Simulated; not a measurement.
# W2Al2B2, PBE +U: a self-consistent calculation at fixed positions

Program: an electronic-structure code (development build), plane waves with its own PAW datasets. The cell is strained, with displaced atoms. It was generated, and needn't be a real material.

## Input

Lengths are in Å, energies in eV and positions fractional. Keys for the starting density, mixing and convergence are left out.

```yaml
crystal:
  lattice:
    - [3.260265, 0.035649, 0.077084]
    - [1.552714, -6.783027, 0.082209]
    - [-0.074686, 0.019482, -3.085555]
  atoms:
    - { symbol: W, position: [0.975129, 0.152835, 0.733314], spin: 1, spin_axis: [0.55861, 0.46155, -0.68915] }
    - { symbol: W, position: [0.101557, 0.832621, 0.291769], spin: 1, spin_axis: [0.98389, -0.06376, -0.16705] }
    - { symbol: Al, position: [0.276266, 0.405191, 0.249503] }
    - { symbol: Al, position: [0.783992, 0.622313, 0.777318] }
    - { symbol: B, position: [0.472464, 0.082631, 0.316576] }
    - { symbol: B, position: [0.497533, 0.941891, 0.79182] }
kpoints:
  mp_grid: { grid: [6, 3, 6], shift: [0.0, 0.5, 0.0] }
magnetization:
  noncollinear: true
  spin_orbit: false
scf:
  occupations: { method: cold, width: 0.0132 }
hamiltonian:
  pseudopotentials: { kind: paw }
  xc: pbe
  hubbard:
    projectors: all-electron-ortho-atomic
    sites: [{ species: W, l: d, u: 3.22, j: 0.91 }]
basis:
  ecutwfc: 420
```

## Result

- Free energy: -22150.0384 eV per cell, -3691.6731 eV per atom (its zero depends on the PAW datasets)
- Energy extrapolated to zero smearing: -22150.0384 eV per cell
- Valence electrons: 40
- k-points at the start of the run: 108
- Spin: spinor wavefunctions, with every site's spin moment under 0.01 μB

Electrons near each atom are the smooth valence density's integral over a sphere (radii in Å: W 1.40, Al 1.40, B 1.15). The spheres may overlap, only waves up to 11 Å⁻¹ are summed, and the values aren't ionic charges.

| Atom | Electrons |
|---|---|
| W 1 | 13.22 |
| W 2 | 13.04 |
| Al 3 | 2.52 |
| Al 4 | 2.74 |
| B 5 | 3.60 |
| B 6 | 3.69 |

Eigenvalues of the Hubbard occupation matrices (spin and orbital together):

- W 1 5d: 0.42 0.42 0.49 0.49 0.54 0.54 0.56 0.56 0.60 0.60
- W 2 5d: 0.45 0.45 0.48 0.48 0.55 0.55 0.57 0.57 0.59 0.59

Long-wave Fourier components of the smooth valence density, as its integral over the cell times exp(-iG·r), in electrons:

| h k l | d, Å | Re | Im |
|---|---|---|---|
| 0 1 0 | 6.799 | 14.3 | 0.55 |
| 0 2 0 | 3.400 | -4.76 | -1.09 |
| 1 0 0 | 3.184 | 11.2 | -3.85 |
| 1 1 0 | 3.151 | 8.86 | -2.35 |
| 0 0 1 | 3.083 | -2.95 | 0.33 |
| 0 1 -1 | 2.822 | -11.4 | -1.35 |
| 0 1 1 | 2.793 | 8.21 | 0.34 |
| 1 -1 0 | 2.674 | 0.38 | -1.04 |
| 1 2 0 | 2.617 | -1.65 | -0.06 |
| 0 2 -1 | 2.299 | -6.90 | -1.13 |
| 0 2 1 | 2.268 | 8.31 | 0.83 |
| 0 3 0 | 2.266 | -9.15 | -1.45 |
| 1 0 -1 | 2.265 | 2.29 | -0.22 |
| 1 1 -1 | 2.260 | -7.47 | 0.68 |

This state isn't known to be the ground state.
